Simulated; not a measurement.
# La4Pb2Zn10, r2SCAN: a self-consistent calculation at fixed positions

Program: an electronic-structure code (development build), plane waves with its own PAW datasets. The cell matches entry 4335666 of the Crystallography Open Database, at 0.986 times its volume per atom.

## Input

Lengths are in Å, energies in eV and positions fractional. Keys for the starting density, mixing and convergence are left out.

```yaml
crystal:
  lattice:
    - [2.26657634, 8.37827131, 0.0]
    - [2.26657634, -8.37827131, 0.0]
    - [0.0, 0.0, -9.12810751]
  atoms:
    - { symbol: La, position: [0.7941, 0.2059, 0.75] }
    - { symbol: La, position: [0.2059, 0.7941, 0.25] }
    - { symbol: La, position: [0.0, 0.0, 0.0] }
    - { symbol: La, position: [0.0, 0.0, 0.5] }
    - { symbol: Pb, position: [0.44414, 0.55586, 0.75] }
    - { symbol: Pb, position: [0.55586, 0.44414, 0.25] }
    - { symbol: Zn, position: [0.18537, 0.81463, 0.89151] }
    - { symbol: Zn, position: [0.81463, 0.18537, 0.39151] }
    - { symbol: Zn, position: [0.81463, 0.18537, 0.10849] }
    - { symbol: Zn, position: [0.18537, 0.81463, 0.60849] }
    - { symbol: Zn, position: [0.34295, 0.65705, 0.98612] }
    - { symbol: Zn, position: [0.65705, 0.34295, 0.48612] }
    - { symbol: Zn, position: [0.65705, 0.34295, 0.01388] }
    - { symbol: Zn, position: [0.34295, 0.65705, 0.51388] }
    - { symbol: Zn, position: [0.60411, 0.39589, 0.75] }
    - { symbol: Zn, position: [0.39589, 0.60411, 0.25] }
kpoints:
  mp_grid: { grid: [4, 4, 2], shift: [0.0, 0.0, 0.0] }
magnetization:
  spin_polarized: false
scf:
  occupations: { method: fermi_dirac }
  lower_state_search: "off"
hamiltonian:
  pseudopotentials: { kind: paw }
  xc: r2scan
basis:
  ecutwfc: 500
```

## Result

- Free energy: -82164.7242 eV per cell, -5135.2953 eV per atom (its zero depends on the PAW datasets)
- Energy extrapolated to zero smearing: -82164.6103 eV per cell
- Valence electrons: 192
- k-points at the start of the run: 14
- Spin: not polarised

Electrons near each atom are the smooth valence density's integral over a sphere (radii in Å: La 1.40, Pb 1.40, Zn 1.40). The spheres may overlap, only waves up to 11 Å⁻¹ are summed, and the values aren't ionic charges.

| Atom | Electrons |
|---|---|
| La 1 | 8.23 |
| La 2 | 8.23 |
| La 3 | 8.11 |
| La 4 | 8.11 |
| Pb 5 | 12.31 |
| Pb 6 | 12.31 |
| Zn 7 | 11.35 |
| Zn 8 | 11.35 |
| Zn 9 | 11.35 |
| Zn 10 | 11.35 |
| Zn 11 | 11.39 |
| Zn 12 | 11.39 |
| Zn 13 | 11.39 |
| Zn 14 | 11.39 |
| Zn 15 | 11.24 |
| Zn 16 | 11.24 |

Long-wave Fourier components of the smooth valence density, as its integral over the cell times exp(-iG·r), in electrons:

| h k l | d, Å | Re | Im |
|---|---|---|---|
| 1 -1 0 | 8.378 | -21.0 | 0.00 |
| 1 -1 1 | 6.172 | 13.3 | 0.00 |
| 1 -1 -1 | 6.172 | -13.3 | 0.00 |
| 0 0 2 | 4.564 | 7.02 | 0.00 |
| 0 1 0 | 4.376 | -24.8 | 0.00 |
| 1 0 0 | 4.376 | -24.8 | 0.00 |
| 2 -2 0 | 4.189 | -25.2 | 0.00 |
| 1 -1 2 | 4.008 | -18.4 | 0.00 |
| 1 -1 -2 | 4.008 | -18.4 | 0.00 |
| 0 1 1 | 3.946 | -8.80 | 0.00 |
| 0 1 -1 | 3.946 | 8.80 | 0.00 |
| 1 0 1 | 3.946 | 8.80 | 0.00 |
| 1 0 -1 | 3.946 | -8.80 | 0.00 |
| 2 -2 1 | 3.807 | -20.5 | 0.00 |

This state isn't known to be the ground state.
